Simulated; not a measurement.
# Ni4Li2InSn, revPBE: a self-consistent calculation at fixed positions

Program: an electronic-structure code (development build), plane waves with its own PAW datasets. The cell is a crystal's, with a point defect. It was generated, and needn't be a real material.

## Input

Lengths are in Å, energies in eV and positions fractional. Keys for the starting density, mixing and convergence are left out.

```yaml
crystal:
  lattice:
    - [-3.020571, 6.039153, 3.050577]
    - [3.010371, -0.000677, 3.041731]
    - [3.016067, 3.020511, -0.006373]
  atoms:
    - { symbol: Ni, position: [0.111898, 0.366018, 0.26428] }
    - { symbol: Ni, position: [0.619798, 0.959303, 0.224953] }
    - { symbol: Ni, position: [0.369583, 0.096556, 0.770171] }
    - { symbol: Ni, position: [0.890189, 0.629591, 0.793217] }
    - { symbol: Li, position: [0.233086, 0.764019, 0.4936] }
    - { symbol: Li, position: [0.714832, 0.183527, 0.564785] }
    - { symbol: In, position: [0.987947, 0.014271, 0.955275] }
    - { symbol: Sn, position: [0.478485, 0.534626, 0.992146] }
kpoints:
  mp_grid: { grid: [3, 5, 5], shift: [0.5, 0.0, 0.0] }
magnetization:
  spin_polarized: false
scf:
  occupations: { method: fermi_dirac }
  lower_state_search: "off"
hamiltonian:
  pseudopotentials: { kind: paw }
  xc: revpbe
basis:
  ecutwfc: 420
```

## Result

- Free energy: -35418.0729 eV per cell, -4427.2591 eV per atom (its zero depends on the PAW datasets)
- Energy extrapolated to zero smearing: -35417.9944 eV per cell
- Valence electrons: 105
- k-points at the start of the run: 38
- Spin: not polarised

Electrons near each atom are the smooth valence density's integral over a sphere (radii in Å: Ni 1.38, Li 1.40, In 1.40, Sn 1.40). The spheres may overlap, only waves up to 11 Å⁻¹ are summed, and the values aren't ionic charges.

| Atom | Electrons |
|---|---|
| Ni 1 | 17.60 |
| Ni 2 | 17.58 |
| Ni 3 | 17.66 |
| Ni 4 | 17.64 |
| Li 5 | 3.15 |
| Li 6 | 3.19 |
| In 7 | 11.87 |
| Sn 8 | 12.52 |

Long-wave Fourier components of the smooth valence density, as its integral over the cell times exp(-iG·r), in electrons:

| h k l | d, Å | Re | Im |
|---|---|---|---|
| 1 0 0 | 6.998 | 0.98 | -1.82 |
| 0 1 0 | 3.666 | 7.09 | -3.55 |
| 1 0 1 | 3.647 | -0.57 | 5.37 |
| 0 1 1 | 3.638 | -8.21 | 4.64 |
| 0 0 1 | 3.501 | 20.2 | 3.16 |
| 2 0 0 | 3.499 | 18.6 | 2.34 |
| 1 -1 0 | 3.492 | 1.70 | 2.50 |
| 1 1 1 | 3.491 | 13.1 | 1.68 |
| 1 1 0 | 3.047 | -33.4 | 3.87 |
| 2 0 1 | 3.020 | -34.4 | 9.26 |
| 1 -1 -1 | 3.016 | -34.1 | -7.24 |
| 1 0 -1 | 2.786 | -2.45 | 1.11 |
| 2 1 1 | 2.781 | -10.7 | 1.67 |
| 2 -1 0 | 2.769 | 4.89 | -5.01 |

This state isn't known to be the ground state.
